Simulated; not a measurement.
# Ti2O4, r2SCAN: a self-consistent calculation at fixed positions

Program: an electronic-structure code (development build), plane waves with its own PAW datasets. The cell is strained, with displaced atoms. It was generated, and needn't be a real material.

## Input

Lengths are in Å, energies in eV and positions fractional. Keys for the starting density, mixing and convergence are left out.

```yaml
crystal:
  lattice:
    - [-2.02390843, 1.85189451, 4.88671188]
    - [1.81749443, -1.83699852, 4.79874639]
    - [2.02130665, 1.83439674, -4.88079108]
  atoms:
    - { symbol: Ti, position: [0.01865504, 0.02972344, 0.03544191], spin: 1.0 }
    - { symbol: Ti, position: [0.77314053, 0.26672995, 0.53944899], spin: -1.0 }
    - { symbol: O, position: [0.18493476, 0.21334348, 0.0513328], spin: 0.0 }
    - { symbol: O, position: [0.90830141, 0.41578362, 0.46147744], spin: 0.0 }
    - { symbol: O, position: [0.54229466, 0.0602337, 0.46876944], spin: 0.0 }
    - { symbol: O, position: [0.81621824, 0.8219323, 0.00331743], spin: 0.0 }
kpoints:
  mp_grid: { grid: [5, 5, 7], shift: [0.0, 0.5, 0.5] }
magnetization:
  spin_polarized: true
scf:
  occupations: { method: gaussian, width: 0.2064 }
hamiltonian:
  pseudopotentials: { kind: paw }
  xc: r2scan
total_charge: -1
basis:
  ecutwfc: 500
```

## Result

- Free energy: -7278.0436 eV per cell, -1213.0073 eV per atom (its zero depends on the PAW datasets)
- Energy extrapolated to zero smearing: -7278.0212 eV per cell
- Valence electrons: 49
- k-points at the start of the run: 88
- Spin: collinear
- Total spin moment of the cell: about -1.0 μB

Electrons near each atom are the smooth valence density's integral over a sphere (radii in Å: Ti 1.40, O 0.95). The spheres may overlap, only waves up to 11 Å⁻¹ are summed, and the values aren't ionic charges. The spin moments are the program's own, from other spheres that don't overlap.

| Atom | Electrons | Spin moment, μB |
|---|---|---|
| Ti 1 | 13.36 | -0.20 |
| Ti 2 | 12.72 | -0.42 |
| O 3 | 6.08 | 0.01 |
| O 4 | 5.91 | 0.01 |
| O 5 | 6.00 | 0.01 |
| O 6 | 5.90 | 0.01 |

Long-wave Fourier components of the smooth valence density, as its integral over the cell times exp(-iG·r), in electrons:

| h k l | d, Å | Re | Im |
|---|---|---|---|
| 1 1 -1 | 4.839 | 0.39 | -1.00 |
| 1 0 -1 | 3.620 | 14.1 | -10.3 |
| 0 1 0 | 3.515 | 10.7 | -14.2 |
| 1 0 0 | 3.448 | 12.4 | 11.0 |
| 0 1 -1 | 3.441 | 12.0 | 12.6 |
| 1 -1 0 | 2.660 | -0.07 | 0.95 |
| 0 0 1 | 2.656 | 0.02 | -3.07 |
| 2 1 -2 | 2.523 | -2.62 | -3.02 |
| 2 1 -1 | 2.432 | -3.77 | -0.28 |
| 1 2 -2 | 2.424 | 0.22 | 0.22 |
| 2 2 -2 | 2.420 | 9.21 | -1.23 |
| 1 2 -1 | 2.419 | -0.28 | -2.68 |
| 2 0 -1 | 2.363 | 2.53 | -1.49 |
| 1 1 -2 | 2.356 | 2.95 | 2.47 |

This state isn't known to be the ground state.
